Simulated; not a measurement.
# Pt3Ca3Pb3, r2SCAN: a self-consistent calculation at fixed positions

Program: an electronic-structure code (development build), plane waves with its own PAW datasets. The cell is a known structure type with other elements put in, then strained and with its atoms displaced. It was generated, and needn't be a real material.

## Input

Lengths are in Å, energies in eV and positions fractional. Keys for the starting density, mixing and convergence are left out.

```yaml
crystal:
  lattice:
    - [7.61277, 0.017395, 0.074585]
    - [-3.791321, 7.028379, -0.123981]
    - [0.036917, -0.049546, 4.049187]
  atoms:
    - { symbol: Pt, position: [0.356882, 0.660417, 1.0e-05] }
    - { symbol: Pt, position: [0.640031, 0.315592, 0.976443] }
    - { symbol: Ca, position: [0.606641, 0.012205, 0.466426] }
    - { symbol: Ca, position: [0.382076, 0.404519, 0.520582] }
    - { symbol: Ca, position: [0.994003, 0.622174, 0.47845] }
    - { symbol: Pb, position: [0.270594, 0.993585, 0.969232] }
    - { symbol: Pb, position: [0.76475, 0.7344, 0.028081] }
    - { symbol: Pb, position: [0.002303, 0.24203, 0.960385] }
    - { symbol: Pt, position: [0.033625, 0.024503, 0.488603] }
kpoints:
  mp_grid: { grid: [3, 3, 5], shift: [0.5, 0.5, 0.5] }
magnetization:
  spin_polarized: false
scf:
  occupations: { method: gaussian, width: 0.2106 }
  lower_state_search: "off"
hamiltonian:
  pseudopotentials: { kind: paw }
  xc: r2scan
basis:
  ecutwfc: 500
```

## Result

- Free energy: -78844.0279 eV per cell, -8760.4475 eV per atom (its zero depends on the PAW datasets)
- Energy extrapolated to zero smearing: -78843.9699 eV per cell
- Valence electrons: 126
- k-points at the start of the run: 23
- Spin: not polarised

Electrons near each atom are the smooth valence density's integral over a sphere (radii in Å: Pt 1.40, Ca 1.40, Pb 1.40). The spheres may overlap, only waves up to 11 Å⁻¹ are summed, and the values aren't ionic charges.

| Atom | Electrons |
|---|---|
| Pt 1 | 16.94 |
| Pt 2 | 16.96 |
| Ca 3 | 8.43 |
| Ca 4 | 8.50 |
| Ca 5 | 8.43 |
| Pb 6 | 12.18 |
| Pb 7 | 12.12 |
| Pb 8 | 12.15 |
| Pt 9 | 17.12 |

Long-wave Fourier components of the smooth valence density, as its integral over the cell times exp(-iG·r), in electrons:

| h k l | d, Å | Re | Im |
|---|---|---|---|
| 0 1 0 | 7.035 | 7.76 | -2.76 |
| 1 0 0 | 6.708 | 2.55 | -3.88 |
| 1 -1 0 | 6.682 | 9.60 | -2.40 |
| 0 0 1 | 4.048 | 21.5 | 2.10 |
| 1 1 0 | 4.002 | 20.4 | -5.75 |
| 1 -2 0 | 3.985 | 13.7 | -6.69 |
| 2 -1 0 | 3.806 | 25.7 | -0.55 |
| 0 1 -1 | 3.546 | -18.5 | 2.39 |
| 0 2 0 | 3.518 | -1.86 | -9.13 |
| 1 -1 1 | 3.506 | -10.6 | -0.82 |
| 1 0 1 | 3.473 | -13.3 | 1.76 |
| 0 1 1 | 3.472 | -6.18 | 0.23 |
| 1 0 -1 | 3.458 | -19.2 | 3.14 |
| 1 -1 -1 | 3.419 | -12.1 | 0.88 |

This state isn't known to be the ground state.
